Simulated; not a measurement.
# La2Se4Ti2O2, a composed functional: a self-consistent calculation at fixed positions

Program: an electronic-structure code (development build), plane waves with its own PAW datasets. The cell is a known structure type with other elements put in, then strained and with its atoms displaced. It was generated, and needn't be a real material.

## Input

Lengths are in Å, energies in eV and positions fractional. Keys for the starting density, mixing and convergence are left out.

```yaml
crystal:
  lattice:
    - [0.008247, 3.849693, 0.014948]
    - [5.787374, -1.912418, -0.040317]
    - [0.075233, -0.032394, -8.311268]
  atoms:
    - { symbol: La, position: [0.242207, 0.458854, 0.800215] }
    - { symbol: La, position: [0.795706, 0.555818, 0.204232] }
    - { symbol: Se, position: [0.977806, 0.91118, 0.787467] }
    - { symbol: Se, position: [0.038955, 0.106964, 0.214606] }
    - { symbol: Se, position: [0.628858, 0.25547, 0.553448] }
    - { symbol: Se, position: [0.35906, 0.737029, 0.464887] }
    - { symbol: Ti, position: [0.52857, 0.018345, 0.024366] }
    - { symbol: Ti, position: [0.985455, 0.994464, 0.478074] }
    - { symbol: O, position: [0.676665, 0.335913, 0.945878] }
    - { symbol: O, position: [0.338861, 0.666633, 0.055393] }
kpoints:
  mp_grid: { grid: [5, 3, 2], shift: [0.5, 0.0, 0.0] }
magnetization:
  spin_polarized: false
scf:
  occupations: { method: fermi_dirac }
  lower_state_search: "off"
hamiltonian:
  pseudopotentials: { kind: paw }
  xc: { exchange: rpbe, correlation: pbe }
basis:
  ecutwfc: 420
```

## Result

- Free energy: -40580.8080 eV per cell, -4058.0808 eV per atom (its zero depends on the PAW datasets)
- Energy extrapolated to zero smearing: -40580.7096 eV per cell
- Valence electrons: 122
- k-points at the start of the run: 16
- Spin: not polarised

Electrons near each atom are the smooth valence density's integral over a sphere (radii in Å: La 1.40, Se 1.40, Ti 1.40, O 0.95). The spheres may overlap, only waves up to 11 Å⁻¹ are summed, and the values aren't ionic charges.

| Atom | Electrons |
|---|---|
| La 1 | 8.26 |
| La 2 | 8.29 |
| Se 3 | 15.14 |
| Se 4 | 15.40 |
| Se 5 | 15.23 |
| Se 6 | 15.30 |
| Ti 7 | 11.15 |
| Ti 8 | 11.33 |
| O 9 | 5.74 |
| O 10 | 5.72 |

Long-wave Fourier components of the smooth valence density, as its integral over the cell times exp(-iG·r), in electrons:

| h k l | d, Å | Re | Im |
|---|---|---|---|
| 0 0 1 | 8.310 | -5.76 | -1.64 |
| 0 1 0 | 5.791 | 20.9 | -1.41 |
| 0 1 1 | 4.784 | -3.43 | -3.71 |
| 0 1 -1 | 4.719 | -1.94 | 0.11 |
| 0 0 2 | 4.155 | 13.6 | -2.18 |
| 1 0 0 | 3.658 | 4.85 | 0.45 |
| 1 -1 0 | 3.648 | 1.36 | 0.94 |
| 0 1 2 | 3.400 | -11.3 | 1.36 |
| 1 -1 -1 | 3.356 | -6.75 | 0.42 |
| 0 1 -2 | 3.353 | 12.2 | 1.48 |
| 1 0 -1 | 3.351 | 3.31 | 2.99 |
| 1 0 1 | 3.345 | -2.05 | -0.35 |
| 1 -1 1 | 3.326 | 8.86 | 0.08 |
| 0 2 0 | 2.896 | 1.77 | -3.50 |

This state isn't known to be the ground state.
